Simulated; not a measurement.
# YbN, r2SCAN: a self-consistent calculation at fixed positions

Program: an electronic-structure code (development build), plane waves with its own PAW datasets. The cell is a known structure type with other elements put in, then strained and with its atoms displaced. It was generated, and needn't be a real material.

## Input

Lengths are in Å, energies in eV and positions fractional. Keys for the starting density, mixing and convergence are left out.

```yaml
crystal:
  lattice:
    - [-0.011277, 2.528501, 2.595499]
    - [2.459614, 0.044866, 2.539356]
    - [2.385809, 2.398553, 0.118671]
  atoms:
    - { symbol: Yb, position: [0.990877, 0.010529, 0.001681] }
    - { symbol: "N", position: [0.50039, 0.496862, 0.497433] }
kpoints:
  mp_grid: { grid: [6, 6, 7], shift: [0.0, 0.5, 0.0] }
magnetization:
  spin_polarized: false
scf:
  occupations: { method: methfessel_paxton, width: 0.268 }
  lower_state_search: standard
hamiltonian:
  pseudopotentials: { kind: paw }
  xc: r2scan
basis:
  ecutwfc: 500
```

## Result

- Free energy: -14193.4017 eV per cell, -7096.7009 eV per atom (its zero depends on the PAW datasets)
- Energy extrapolated to zero smearing: -14193.4297 eV per cell
- Valence electrons: 29
- k-points at the start of the run: 126
- Spin: not polarised

Electrons near each atom are the smooth valence density's integral over a sphere (radii in Å: Yb 1.40, N 1.02). The spheres may overlap, only waves up to 11 Å⁻¹ are summed, and the values aren't ionic charges.

| Atom | Electrons |
|---|---|
| Yb 1 | 22.10 |
| N 2 | 4.78 |

Long-wave Fourier components of the smooth valence density, as its integral over the cell times exp(-iG·r), in electrons:

| h k l | d, Å | Re | Im |
|---|---|---|---|
| 1 0 0 | 2.913 | 12.7 | 0.93 |
| 1 1 1 | 2.893 | 12.6 | -0.43 |
| 0 1 0 | 2.828 | 12.5 | -1.11 |
| 0 0 1 | 2.715 | 12.2 | -0.21 |
| 1 1 0 | 2.503 | 17.5 | -0.08 |
| 1 0 1 | 2.435 | 17.0 | 0.70 |
| 0 1 1 | 2.427 | 16.9 | -0.98 |
| 2 1 1 | 1.811 | 12.1 | 0.45 |
| 1 2 1 | 1.766 | 11.7 | -0.78 |
| 1 -1 0 | 1.751 | 11.5 | 1.20 |
| 1 0 -1 | 1.719 | 11.2 | 0.64 |
| 1 1 2 | 1.689 | 10.9 | -0.22 |
| 0 1 -1 | 1.686 | 10.9 | -0.52 |
| 2 2 1 | 1.538 | 7.27 | -0.29 |

This state isn't known to be the ground state.
